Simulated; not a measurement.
# Hf2CuNb2H4, r2SCAN: a self-consistent calculation at fixed positions

Program: an electronic-structure code (development build), plane waves with its own PAW datasets. The cell is a stack of two films. It was generated, and needn't be a real material.

## Input

Lengths are in Å, energies in eV and positions fractional. Keys for the starting density, mixing and convergence are left out.

```yaml
crystal:
  lattice:
    - [3.166911, 0.058562, 0.011405]
    - [0.689896, -5.353936, -0.049165]
    - [0.02402, 0.067663, 6.799274]
  atoms:
    - { symbol: Hf, position: [0.992112, 0.540857, 0.412478] }
    - { symbol: Hf, position: [0.681219, 0.121597, 0.259201] }
    - { symbol: Cu, position: [0.375124, 0.768459, 0.082605], spin: 1.0 }
    - { symbol: Nb, position: [0.387574, 0.020131, 0.608148], spin: 1.0 }
    - { symbol: Nb, position: [0.917585, 0.518391, 0.832492], spin: 1.0 }
    - { symbol: H, position: [0.912245, 0.277342, 0.602506] }
    - { symbol: H, position: [0.391781, 0.772768, 0.824301] }
    - { symbol: H, position: [0.896251, 0.768557, 0.613472] }
    - { symbol: H, position: [0.415314, 0.270271, 0.818891] }
kpoints:
  mp_grid: { grid: [6, 4, 3], shift: [0.5, 0.5, 0.5] }
magnetization:
  spin_polarized: true
scf:
  occupations: { method: fermi_dirac }
hamiltonian:
  pseudopotentials: { kind: paw }
  xc: r2scan
basis:
  ecutwfc: 500
```

## Result

- Free energy: -47286.8078 eV per cell, -5254.0898 eV per atom (its zero depends on the PAW datasets)
- Energy extrapolated to zero smearing: -47286.7190 eV per cell
- Valence electrons: 101
- k-points at the start of the run: 36
- Spin: collinear
- Total spin moment of the cell: about 0.8 μB

Electrons near each atom are the smooth valence density's integral over a sphere (radii in Å: Hf 1.40, Cu 1.40, Nb 1.40, H 0.66). The spheres may overlap, only waves up to 11 Å⁻¹ are summed, and the values aren't ionic charges. The spin moments are the program's own, from other spheres that don't overlap.

| Atom | Electrons | Spin moment, μB |
|---|---|---|
| Hf 1 | 24.14 | 0.03 |
| Hf 2 | 24.14 | 0.16 |
| Cu 3 | 18.73 | 0.01 |
| Nb 4 | 11.40 | 0.10 |
| Nb 5 | 11.29 | 0.04 |
| H 6 | 0.73 | 0.00 |
| H 7 | 0.71 | 0.00 |
| H 8 | 0.76 | 0.00 |
| H 9 | 0.70 | 0.00 |

Long-wave Fourier components of the smooth valence density, as its integral over the cell times exp(-iG·r), in electrons:

| h k l | d, Å | Re | Im |
|---|---|---|---|
| 0 0 1 | 6.798 | -9.90 | -25.4 |
| 0 1 0 | 5.365 | -3.56 | 7.24 |
| 0 1 -1 | 4.252 | 10.2 | 19.7 |
| 0 1 1 | 4.172 | 2.78 | 4.43 |
| 0 0 2 | 3.399 | -5.15 | 4.58 |
| 1 0 0 | 3.148 | 0.57 | 5.44 |
| 0 1 -2 | 2.897 | -22.6 | 46.5 |
| 1 0 1 | 2.867 | -6.63 | -1.64 |
| 1 1 0 | 2.855 | -13.5 | 2.16 |
| 1 0 -1 | 2.847 | -28.0 | -11.3 |
| 0 1 2 | 2.846 | -5.56 | -5.72 |
| 0 2 0 | 2.683 | 10.5 | -22.9 |
| 1 1 -1 | 2.634 | 6.39 | -2.63 |
| 1 1 1 | 2.631 | 36.7 | -20.4 |

This state isn't known to be the ground state.
